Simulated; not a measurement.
# Br12Y3Na, revPBE: a self-consistent calculation at fixed positions

Program: an electronic-structure code (development build), plane waves with its own PAW datasets. The system is an isolated atom, molecule or cluster in a periodic box.

## Input

Lengths are in Å, energies in eV and positions fractional. Keys for the starting density, mixing and convergence are left out.

```yaml
crystal:
  lattice:
    - [17.676955, 0.0, 0.0]
    - [0.0, 14.709747, 0.0]
    - [0.0, 0.0, 13.342659]
  atoms:
    - { symbol: Br, position: [0.457504746, 0.388313276, 0.378184216] }
    - { symbol: "Y", position: [0.32442886, 0.427372494, 0.491724369] }
    - { symbol: Br, position: [0.411828452, 0.392034346, 0.676413903] }
    - { symbol: Br, position: [0.373580746, 0.605340852, 0.517424208] }
    - { symbol: Br, position: [0.245936772, 0.464675328, 0.326152842] }
    - { symbol: Br, position: [0.286207715, 0.245251732, 0.496277263] }
    - { symbol: Br, position: [0.204084404, 0.46902339, 0.618389989] }
    - { symbol: Na, position: [0.58982767, 0.347756126, 0.270380195] }
    - { symbol: Br, position: [0.675901593, 0.303315561, 0.443713932] }
    - { symbol: Br, position: [0.633787775, 0.539277231, 0.271154115] }
    - { symbol: "Y", position: [0.674220031, 0.727816007, 0.293876001] }
    - { symbol: Br, position: [0.54304139, 0.754748268, 0.407882438] }
    - { symbol: "Y", position: [0.755104486, 0.269423619, 0.623813446] }
    - { symbol: Br, position: [0.631757165, 0.302997055, 0.729619805] }
    - { symbol: Br, position: [0.795915596, 0.455821913, 0.631579144] }
    - { symbol: Br, position: [0.755437268, 0.68559223, 0.463968888] }
kpoints:
  mp_grid: { grid: [1, 1, 1], shift: [0.0, 0.0, 0.0] }
magnetization:
  spin_polarized: false
scf:
  occupations: { method: fermi_dirac, width: 0.028 }
  lower_state_search: "off"
hamiltonian:
  pseudopotentials: { kind: paw }
  xc: revpbe
basis:
  ecutwfc: 420
```

## Result

- Free energy: -46518.8328 eV per cell, -2907.4270 eV per atom (its zero depends on the PAW datasets)
- Energy extrapolated to zero smearing: -46518.7801 eV per cell
- Valence electrons: 126
- k-points at the start of the run: 1
- Spin: not polarised

Electrons near each atom are the smooth valence density's integral over a sphere (radii in Å: Br 1.40, Y 1.40, Na 1.40). The spheres may overlap, only waves up to 11 Å⁻¹ are summed, and the values aren't ionic charges.

| Atom | Electrons |
|---|---|
| Br 1 | 6.06 |
| Y 2 | 8.79 |
| Br 3 | 5.92 |
| Br 4 | 5.96 |
| Br 5 | 6.02 |
| Br 6 | 5.99 |
| Br 7 | 5.96 |
| Na 8 | 8.15 |
| Br 9 | 6.06 |
| Br 10 | 6.04 |
| Y 11 | 8.69 |
| Br 12 | 5.99 |
| Y 13 | 8.73 |
| Br 14 | 6.04 |
| Br 15 | 6.00 |
| Br 16 | 6.01 |

Long-wave Fourier components of the smooth valence density, as its integral over the cell times exp(-iG·r), in electrons:

| h k l | d, Å | Re | Im |
|---|---|---|---|
| 1 0 0 | 17.677 | -50.3 | 15.4 |
| 0 1 0 | 14.710 | -66.8 | -25.7 |
| 0 0 1 | 13.343 | -76.3 | -13.6 |
| 1 1 0 | 11.307 | 18.4 | 14.3 |
| 1 -1 0 | 11.307 | 30.3 | -2.45 |
| 1 0 1 | 10.649 | 32.2 | 18.9 |
| 1 0 -1 | 10.649 | 20.2 | -16.2 |
| 0 1 1 | 9.883 | 59.3 | 20.7 |
| 0 1 -1 | 9.883 | 18.8 | 8.34 |
| 2 0 0 | 8.838 | -37.5 | -9.94 |
| 1 1 1 | 8.626 | -13.5 | -3.05 |
| 1 1 -1 | 8.626 | 2.17 | -20.1 |
| 1 -1 1 | 8.626 | -15.9 | -35.1 |
| 1 -1 -1 | 8.626 | -20.8 | 19.1 |

This state isn't known to be the ground state.
